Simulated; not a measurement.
# Gd2Zn2Sn2, a composed functional: a self-consistent calculation at fixed positions

Program: an electronic-structure code (development build), plane waves with its own PAW datasets. The cell is a crystal's, with a point defect. It was generated, and needn't be a real material.

## Input

Lengths are in Å, energies in eV and positions fractional. Keys for the starting density, mixing and convergence are left out.

```yaml
crystal:
  lattice:
    - [2.394128, 3.847369, 0.041598]
    - [-2.376251, 3.837047, -0.030469]
    - [0.112868, 0.010063, 7.180796]
  atoms:
    - { symbol: Gd, position: [0.931075, 0.99875, 0.018411] }
    - { symbol: Zn, position: [0.962561, 0.978219, 0.476645] }
    - { symbol: Gd, position: [0.346926, 0.32406, 0.714533] }
    - { symbol: Zn, position: [0.612546, 0.706663, 0.194334] }
    - { symbol: Sn, position: [0.368579, 0.393932, 0.264979] }
    - { symbol: Sn, position: [0.706909, 0.606964, 0.792174] }
kpoints:
  mp_grid: { grid: [5, 5, 3], shift: [0.0, 0.0, 0.0] }
magnetization:
  spin_polarized: false
scf:
  occupations: { method: fermi_dirac, width: 0.1402 }
  lower_state_search: "off"
hamiltonian:
  pseudopotentials: { kind: paw }
  xc: { exchange: { pbe: 0.69, b88: 0.31 }, correlation: pbe }
basis:
  ecutwfc: 420
```

## Result

- Free energy: -37372.5188 eV per cell, -6228.7531 eV per atom (its zero depends on the PAW datasets)
- Energy extrapolated to zero smearing: -37371.3137 eV per cell
- Valence electrons: 88
- k-points at the start of the run: 38
- Spin: not polarised

Electrons near each atom are the smooth valence density's integral over a sphere (radii in Å: Gd 1.40, Zn 1.40, Sn 1.40). The spheres may overlap, only waves up to 11 Å⁻¹ are summed, and the values aren't ionic charges.

| Atom | Electrons |
|---|---|
| Gd 1 | 16.09 |
| Zn 2 | 11.07 |
| Gd 3 | 16.20 |
| Zn 4 | 11.62 |
| Sn 5 | 12.54 |
| Sn 6 | 12.73 |

Long-wave Fourier components of the smooth valence density, as the integral over the cell of the density times exp(-iG·r), in electrons:

| h k l | d, Å | Re | Im |
|---|---|---|---|
| 0 0 1 | 7.178 | 7.32 | 1.41 |
| 1 0 0 | 4.060 | -3.17 | 5.78 |
| 0 1 0 | 4.044 | -1.82 | -0.79 |
| 1 1 0 | 3.842 | 7.18 | 12.1 |
| 0 0 2 | 3.589 | -14.8 | -4.77 |
| 1 0 1 | 3.576 | 1.60 | 11.4 |
| 0 1 -1 | 3.561 | -5.54 | 11.7 |
| 1 0 -1 | 3.493 | 0.41 | 8.78 |
| 0 1 1 | 3.487 | 9.47 | 0.90 |
| 1 1 1 | 3.391 | 1.48 | -14.6 |
| 1 1 -1 | 3.384 | 0.57 | 2.00 |
| 1 0 2 | 2.727 | 30.0 | 12.7 |
| 0 1 -2 | 2.718 | 33.8 | 4.33 |
| 1 0 -2 | 2.653 | 33.7 | 3.32 |

This state isn't known to be the ground state. Spin polarisation was switched off, and a magnetic state may lie much lower.
